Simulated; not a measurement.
# Ba4Co4S4O4, PBE +U: a self-consistent calculation at fixed positions

Program: an electronic-structure code (development build), plane waves with its own PAW datasets. The cell is a known structure type with other elements put in, at an estimated volume. It was generated, and needn't be a real material.

## Input

Lengths are in Å, energies in eV and positions fractional. Keys for the starting density, mixing and convergence are left out.

```yaml
crystal:
  lattice:
    - [5.88169037, -6.36090771, 0.0]
    - [1.96056346, -6.36090771, -6.05454331]
    - [3.92112692, 0.0, -6.05454331]
  atoms:
    - { symbol: Ba, position: [0.428975, 0.786925, 0.963075] }
    - { symbol: Ba, position: [0.928975, 0.286925, 0.463075] }
    - { symbol: Ba, position: [0.071025, 0.713075, 0.536925] }
    - { symbol: Ba, position: [0.571025, 0.213075, 0.036925] }
    - { symbol: Co, position: [0.07611, 0.72833, 0.02167] }
    - { symbol: Co, position: [0.57611, 0.22833, 0.52167] }
    - { symbol: Co, position: [0.42389, 0.77167, 0.47833] }
    - { symbol: Co, position: [0.92389, 0.27167, 0.97833] }
    - { symbol: S, position: [0.27803, 0.33409, 0.41591] }
    - { symbol: S, position: [0.77803, 0.83409, 0.91591] }
    - { symbol: S, position: [0.22197, 0.16591, 0.08409] }
    - { symbol: S, position: [0.72197, 0.66591, 0.58409] }
    - { symbol: O, position: [0.0, 0.0, 0.0] }
    - { symbol: O, position: [0.5, 0.5, 0.5] }
    - { symbol: O, position: [0.25, 0.75, 0.75] }
    - { symbol: O, position: [0.75, 0.25, 0.25] }
kpoints:
  mp_grid: { grid: [3, 4, 4], shift: [0.5, 0.5, 0.0] }
magnetization:
  spin_polarized: true
scf:
  occupations: { method: fermi_dirac }
hamiltonian:
  pseudopotentials: { kind: paw }
  xc: pbe
  hubbard:
    projectors: all-electron-ortho-atomic
    sites: [{ species: Co, l: d, u: 3.68, j: 0.46 }]
basis:
  ecutwfc: 420
```

## Result

- Free energy: -50190.9197 eV per cell, -3136.9325 eV per atom (its zero depends on the PAW datasets)
- Energy extrapolated to zero smearing: -50190.9197 eV per cell
- Valence electrons: 156
- k-points at the start of the run: 24 (the crystal's symmetry wasn't imposed)
- Spin: collinear
- Total spin moment of the cell: about 0.0 μB

Electrons near each atom are the smooth valence density's integral over a sphere (radii in Å: Ba 1.40, Co 1.39, S 1.32, O 0.95). The spheres may overlap, only waves up to 11 Å⁻¹ are summed, and the values aren't ionic charges. The spin moments are the program's own, from other spheres that don't overlap.

| Atom | Electrons | Spin moment, μB |
|---|---|---|
| Ba 1 | 7.41 | 0.00 |
| Ba 2 | 7.41 | 0.00 |
| Ba 3 | 7.41 | 0.00 |
| Ba 4 | 7.41 | 0.00 |
| Co 5 | 16.70 | 2.29 |
| Co 6 | 16.70 | 2.29 |
| Co 7 | 16.70 | -2.29 |
| Co 8 | 16.70 | -2.29 |
| S 9 | 5.45 | 0.05 |
| S 10 | 5.45 | 0.05 |
| S 11 | 5.45 | -0.05 |
| S 12 | 5.45 | -0.05 |
| O 13 | 5.66 | 0.00 |
| O 14 | 5.66 | 0.00 |
| O 15 | 5.66 | 0.00 |
| O 16 | 5.66 | 0.00 |

Long-wave Fourier components of the smooth valence density, as its integral over the cell times exp(-iG·r), in electrons:

| h k l | d, Å | Re | Im |
|---|---|---|---|
| 1 1 0 | 6.361 | 34.6 | 0.00 |
| 1 0 -1 | 4.386 | 42.7 | 0.00 |
| 1 2 1 | 4.386 | -42.7 | 0.00 |
| 1 0 1 | 3.747 | 44.9 | 0.00 |
| 2 1 1 | 3.747 | 44.9 | 0.00 |
| 1 1 2 | 3.186 | 28.0 | 0.00 |
| 2 2 2 | 3.186 | -28.0 | 0.00 |
| 1 -1 0 | 3.186 | -28.0 | 0.00 |
| 2 0 0 | 3.186 | 28.0 | 0.00 |
| 2 2 0 | 3.180 | -32.9 | 0.00 |
| 0 2 2 | 3.027 | -56.4 | 0.00 |
| 0 1 -1 | 2.879 | 19.0 | 0.00 |
| 3 2 1 | 2.879 | 19.0 | 0.00 |
| 2 1 -1 | 2.816 | 15.9 | 0.00 |

This state isn't known to be the ground state.
